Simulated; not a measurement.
# TbO2, PBE +U with spin-orbit coupling: a self-consistent calculation at fixed positions

Program: an electronic-structure code (development build), plane waves with its own PAW datasets. The cell is a known structure type with other elements put in, at an estimated volume, with no exact symmetry. It was generated, and needn't be a real material.

## Input

Lengths are in Å, energies in eV and positions fractional. Keys for the starting density, mixing and convergence are left out.

```yaml
crystal:
  lattice:
    - [0.0, 2.61610147, 2.61610147]
    - [2.61610147, 0.0, 2.61610147]
    - [2.61610147, 2.61610147, 0.0]
  atoms:
    - { symbol: Tb, position: [0.006781135, 0.993503422, 0.003887315] }
    - { symbol: O, position: [0.254817392, 0.254676241, 0.250337353] }
    - { symbol: O, position: [0.756339888, 0.744161753, 0.727008656] }
kpoints:
  mp_grid: { grid: [6, 6, 6], shift: [0.0, 0.0, 0.0] }
magnetization:
  noncollinear: true
  spin_orbit: true
scf:
  occupations: { method: gaussian, width: 0.0966 }
hamiltonian:
  pseudopotentials: { kind: paw_fr }
  xc: pbe
  hubbard:
    projectors: all-electron-ortho-atomic
    sites: [{ species: Tb, l: f, u_eff: 7.0 }]
basis:
  ecutwfc: 420
```

## Result

- Free energy: -11086.5473 eV per cell, -3695.5158 eV per atom (its zero depends on the PAW datasets)
- Energy extrapolated to zero smearing: -11086.5336 eV per cell
- Valence electrons: 31
- k-points at the start of the run: 112
- Spin: spinor wavefunctions, with every site's spin moment under 0.01 μB

Electrons near each atom are the smooth valence density's integral over a sphere (radii in Å: Tb 1.40, O 0.95). The spheres may overlap, only waves up to 11 Å⁻¹ are summed, and the values aren't ionic charges.

| Atom | Electrons |
|---|---|
| Tb 1 | 17.10 |
| O 2 | 5.67 |
| O 3 | 5.67 |

Eigenvalues of the Hubbard occupation matrices (spin and orbital together):

- Tb 1 4f: 0.01 0.01 0.01 0.01 0.03 0.03 0.99 0.99 0.99 0.99 0.99 0.99 1.00 1.00

Long-wave Fourier components of the smooth valence density, as its integral over the cell times exp(-iG·r), in electrons:

| h k l | d, Å | Re | Im |
|---|---|---|---|
| 0 0 1 | 3.021 | 11.0 | -0.33 |
| 0 1 0 | 3.021 | 11.3 | 0.47 |
| 1 0 0 | 3.021 | 11.7 | -0.50 |
| 1 1 1 | 3.021 | 12.6 | -0.27 |
| 0 1 1 | 2.616 | 2.19 | -0.44 |
| 1 0 1 | 2.616 | 2.13 | -0.98 |
| 1 1 0 | 2.616 | 2.14 | 0.24 |
| 0 1 -1 | 1.850 | 12.1 | 0.07 |
| 1 0 -1 | 1.850 | 12.1 | -0.70 |
| 1 1 2 | 1.850 | 12.0 | 0.25 |
| 1 2 1 | 1.850 | 12.1 | 0.33 |
| 1 -1 0 | 1.850 | 12.1 | -0.77 |
| 2 1 1 | 1.850 | 12.1 | -0.44 |
| 0 1 2 | 1.578 | 5.81 | 0.08 |

A later search on this cell and these settings reached a lower state, so the state above isn't the ground state. An open f shell has many self-consistent states, and a run often ends in a higher one.
